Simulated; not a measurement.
# SGd, a composed functional: a self-consistent calculation at fixed positions

Program: an electronic-structure code (development build), plane waves with its own PAW datasets. The cell is a known structure type with other elements put in, at an estimated volume. It was generated, and needn't be a real material.

## Input

Lengths are in Å, energies in eV and positions fractional. Keys for the starting density, mixing and convergence are left out.

```yaml
crystal:
  lattice:
    - [0.0, 2.74106814, 2.74106814]
    - [2.74106814, 0.0, 2.74106814]
    - [2.74106814, 2.74106814, 0.0]
  atoms:
    - { symbol: S, position: [0.5, 0.5, 0.5] }
    - { symbol: Gd, position: [0.0, 0.0, 0.0] }
kpoints:
  mp_grid: { grid: [6, 6, 6], shift: [0.0, 0.0, 0.0] }
magnetization:
  spin_polarized: false
scf:
  occupations: { method: fermi_dirac }
  lower_state_search: "off"
hamiltonian:
  pseudopotentials: { kind: paw }
  xc:
    exchange: { pbe: { weight: 1.0, kappa: 0.723, mu: 0.2034 } }
    correlation: { pbe: { weight: 1.0, beta: 0.0395 } }
basis:
  ecutwfc: 420
```

## Result

- Free energy: -10227.8602 eV per cell, -5113.9301 eV per atom (its zero depends on the PAW datasets)
- Energy extrapolated to zero smearing: -10227.4714 eV per cell
- Valence electrons: 24
- k-points at the start of the run: 16
- Spin: not polarised

Electrons near each atom are the smooth valence density's integral over a sphere (radii in Å: S 1.32, Gd 1.40). The spheres may overlap, only waves up to 11 Å⁻¹ are summed, and the values aren't ionic charges.

| Atom | Electrons |
|---|---|
| S 1 | 5.55 |
| Gd 2 | 16.00 |

Long-wave Fourier components of the smooth valence density, as its integral over the cell times exp(-iG·r), in electrons:

| h k l | d, Å | Re | Im |
|---|---|---|---|
| 0 0 1 | 3.165 | 8.12 | 0.00 |
| 0 1 0 | 3.165 | 8.12 | 0.00 |
| 1 0 0 | 3.165 | 8.12 | 0.00 |
| 1 1 1 | 3.165 | 8.12 | 0.00 |
| 0 1 1 | 2.741 | 12.0 | 0.00 |
| 1 0 1 | 2.741 | 12.0 | 0.00 |
| 1 1 0 | 2.741 | 12.0 | 0.00 |
| 0 1 -1 | 1.938 | 6.96 | 0.00 |
| 1 0 -1 | 1.938 | 6.96 | 0.00 |
| 1 1 2 | 1.938 | 6.96 | 0.00 |
| 1 -1 0 | 1.938 | 6.96 | 0.00 |
| 1 2 1 | 1.938 | 6.96 | 0.00 |
| 2 1 1 | 1.938 | 6.96 | 0.00 |
| 0 1 2 | 1.653 | 4.50 | 0.00 |

This state isn't known to be the ground state.
